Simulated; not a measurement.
# WCu2S4, PBE: a self-consistent calculation at fixed positions

Program: an electronic-structure code (development build), plane waves with its own PAW datasets. The cell matches entry 7117863 of the Crystallography Open Database, at 1.013 times its volume per atom.

## Input

Lengths are in Å, energies in eV and positions fractional. Keys for the starting density, mixing and convergence are left out.

```yaml
crystal:
  lattice:
    - [-2.73399344, 2.73399344, 5.05627185]
    - [2.73399344, -2.73399344, 5.05627185]
    - [2.73399344, 2.73399344, -5.05627185]
  atoms:
    - { symbol: W, position: [0.0, 0.0, 0.0], spin: 1, spin_axis: [0.42952, 0.42952, -0.79437] }
    - { symbol: Cu, position: [0.0, 0.5, 0.5], spin: 1, spin_axis: [0.42952, 0.42952, -0.79437] }
    - { symbol: Cu, position: [0.5, 0.0, 0.5], spin: 1, spin_axis: [0.42952, 0.42952, -0.79437] }
    - { symbol: S, position: [0.357, 0.357, 0.4762] }
    - { symbol: S, position: [0.643, 0.1192, 0.0] }
    - { symbol: S, position: [0.8808, 0.8808, 0.5238] }
    - { symbol: S, position: [0.1192, 0.643, 0.0] }
kpoints:
  mp_grid: { grid: [4, 4, 5], shift: [0.5, 0.5, 0.0] }
magnetization:
  noncollinear: true
  spin_orbit: false
scf:
  occupations: { method: fermi_dirac }
hamiltonian:
  pseudopotentials: { kind: paw }
  xc: pbe
basis:
  ecutwfc: 420
```

## Result

- Free energy: -27246.4277 eV per cell, -3892.3468 eV per atom (its zero depends on the PAW datasets)
- Energy extrapolated to zero smearing: -27246.4275 eV per cell
- Valence electrons: 76
- k-points at the start of the run: 26
- Spin: spinor wavefunctions, with every site's spin moment under 0.01 μB

Electrons near each atom are the smooth valence density's integral over a sphere (radii in Å: W 1.40, Cu 1.40, S 1.32). The spheres may overlap, only waves up to 11 Å⁻¹ are summed, and the values aren't ionic charges.

| Atom | Electrons |
|---|---|
| W 1 | 13.06 |
| Cu 2 | 18.94 |
| Cu 3 | 18.94 |
| S 4 | 5.55 |
| S 5 | 5.55 |
| S 6 | 5.55 |
| S 7 | 5.55 |

Long-wave Fourier components of the smooth valence density, as its integral over the cell times exp(-iG·r), in electrons:

| h k l | d, Å | Re | Im |
|---|---|---|---|
| 1 1 -1 | 5.056 | 46.3 | 0.00 |
| 0 1 0 | 4.810 | 11.5 | 0.00 |
| 0 1 -1 | 4.810 | 11.5 | 0.00 |
| 1 0 0 | 4.810 | 11.5 | 0.00 |
| 1 0 -1 | 4.810 | 11.5 | 0.00 |
| 0 0 1 | 3.866 | -22.6 | 0.00 |
| 1 -1 0 | 3.866 | -22.6 | 0.00 |
| 0 2 -1 | 3.071 | -21.9 | -10.8 |
| 1 1 0 | 3.071 | -21.9 | 10.8 |
| 1 1 -2 | 3.071 | -21.9 | 10.8 |
| 2 0 -1 | 3.071 | -21.9 | -10.8 |
| 1 2 -2 | 2.869 | 6.41 | 0.00 |
| 1 2 -1 | 2.869 | 6.41 | 0.00 |
| 2 1 -2 | 2.869 | 6.41 | 0.00 |

This state isn't known to be the ground state.
